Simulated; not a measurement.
# C2IrCs, r2SCAN: a self-consistent calculation at fixed positions

Program: an electronic-structure code (development build), plane waves with its own PAW datasets. The cell is a known structure type with other elements put in, then strained and with its atoms displaced. It was generated, and needn't be a real material.

## Input

Lengths are in Å, energies in eV and positions fractional. Keys for the starting density, mixing and convergence are left out.

```yaml
crystal:
  lattice:
    - [4.602232, -0.019961, 0.008393]
    - [-0.019961, 4.654263, -0.016373]
    - [0.009252, -0.018049, 5.172935]
  atoms:
    - { symbol: C, position: [0.009075, 0.010819, 0.388755] }
    - { symbol: C, position: [0.003709, 0.000816, 0.614546] }
    - { symbol: Ir, position: [0.97566, 0.003202, 0.989872] }
    - { symbol: Cs, position: [0.50714, 0.477062, 0.499487] }
kpoints:
  mp_grid: { grid: [4, 4, 4], shift: [0.0, 0.5, 0.0] }
magnetization:
  spin_polarized: false
scf:
  occupations: { method: fermi_dirac }
  lower_state_search: "off"
hamiltonian:
  pseudopotentials: { kind: paw }
  xc: r2scan
basis:
  ecutwfc: 500
```

## Result

- Free energy: -18134.0042 eV per cell, -4533.5011 eV per atom (its zero depends on the PAW datasets)
- Energy extrapolated to zero smearing: -18133.9024 eV per cell
- Valence electrons: 34
- k-points at the start of the run: 32
- Spin: not polarised

Electrons near each atom are the smooth valence density's integral over a sphere (radii in Å: C 1.06, Ir 1.40, Cs 1.40). The spheres may overlap, only waves up to 11 Å⁻¹ are summed, and the values aren't ionic charges.

| Atom | Electrons |
|---|---|
| C 1 | 4.50 |
| C 2 | 4.61 |
| Ir 3 | 15.87 |
| Cs 4 | 6.70 |

Long-wave Fourier components of the smooth valence density, as its integral over the cell times exp(-iG·r), in electrons:

| h k l | d, Å | Re | Im |
|---|---|---|---|
| 0 0 1 | 5.173 | 2.96 | 0.93 |
| 0 1 0 | 4.654 | 14.5 | -1.29 |
| 1 0 0 | 4.602 | 14.2 | 2.01 |
| 0 1 -1 | 3.472 | 11.1 | -0.31 |
| 0 1 1 | 3.448 | 10.8 | 1.25 |
| 1 0 1 | 3.444 | 10.6 | 2.43 |
| 1 0 -1 | 3.432 | 10.9 | 0.89 |
| 1 -1 0 | 3.287 | 19.2 | 1.17 |
| 1 1 0 | 3.258 | 19.1 | 1.35 |
| 1 -1 1 | 2.783 | 3.15 | 2.64 |
| 1 -1 -1 | 2.765 | 3.27 | 1.41 |
| 1 1 -1 | 2.760 | 3.45 | 0.56 |
| 1 1 1 | 2.754 | 3.04 | 1.79 |
| 0 0 2 | 2.586 | 11.0 | 1.10 |

This state isn't known to be the ground state.
